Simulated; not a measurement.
# HfBr2, PBE: a self-consistent calculation at fixed positions

Program: an electronic-structure code (development build), plane waves with its own PAW datasets. The cell is a known structure type with other elements put in, then strained and with its atoms displaced. It was generated, and needn't be a real material.

## Input

Lengths are in Å, energies in eV and positions fractional. Keys for the starting density, mixing and convergence are left out.

```yaml
crystal:
  lattice:
    - [2.015826, 3.455895, 0.039919]
    - [-1.973673, 3.431557, 0.003801]
    - [0.058491, 0.040877, 6.482389]
  atoms:
    - { symbol: Hf, position: [0.98076, 0.012575, 0.995718] }
    - { symbol: Br, position: [0.329628, 0.337263, 0.261508] }
    - { symbol: Br, position: [0.680681, 0.6825, 0.725809] }
kpoints:
  mp_grid: { grid: [5, 5, 3], shift: [0.0, 0.5, 0.0] }
magnetization:
  spin_polarized: false
scf:
  occupations: { method: fermi_dirac }
  lower_state_search: "off"
hamiltonian:
  pseudopotentials: { kind: paw }
  xc: pbe
basis:
  ecutwfc: 420
```

## Result

- Free energy: -21289.7596 eV per cell, -7096.5865 eV per atom (its zero depends on the PAW datasets)
- Energy extrapolated to zero smearing: -21289.7221 eV per cell
- Valence electrons: 40
- k-points at the start of the run: 38
- Spin: not polarised

Electrons near each atom are the smooth valence density's integral over a sphere (radii in Å: Hf 1.40, Br 1.40). The spheres may overlap, only waves up to 11 Å⁻¹ are summed, and the values aren't ionic charges.

| Atom | Electrons |
|---|---|
| Hf 1 | 23.75 |
| Br 2 | 6.08 |
| Br 3 | 6.07 |

Long-wave Fourier components of the smooth valence density, as its integral over the cell times exp(-iG·r), in electrons:

| h k l | d, Å | Re | Im |
|---|---|---|---|
| 0 0 1 | 6.481 | 22.1 | 0.58 |
| 1 0 0 | 3.470 | 15.5 | 2.40 |
| 1 1 0 | 3.443 | 14.7 | 1.18 |
| 0 1 0 | 3.434 | 15.4 | -1.28 |
| 0 0 2 | 3.241 | 11.8 | 0.47 |
| 1 0 1 | 3.087 | 12.5 | 2.59 |
| 1 1 1 | 3.057 | 22.5 | 0.94 |
| 0 1 -1 | 3.046 | 22.7 | -2.39 |
| 1 0 -1 | 3.031 | 22.7 | 1.27 |
| 1 1 -1 | 3.025 | 13.2 | 0.86 |
| 0 1 1 | 3.023 | 12.6 | -0.80 |
| 1 0 2 | 2.395 | 16.5 | 2.65 |
| 1 1 2 | 2.375 | 15.6 | 1.36 |
| 0 1 -2 | 2.368 | 15.2 | -2.03 |

This state isn't known to be the ground state.
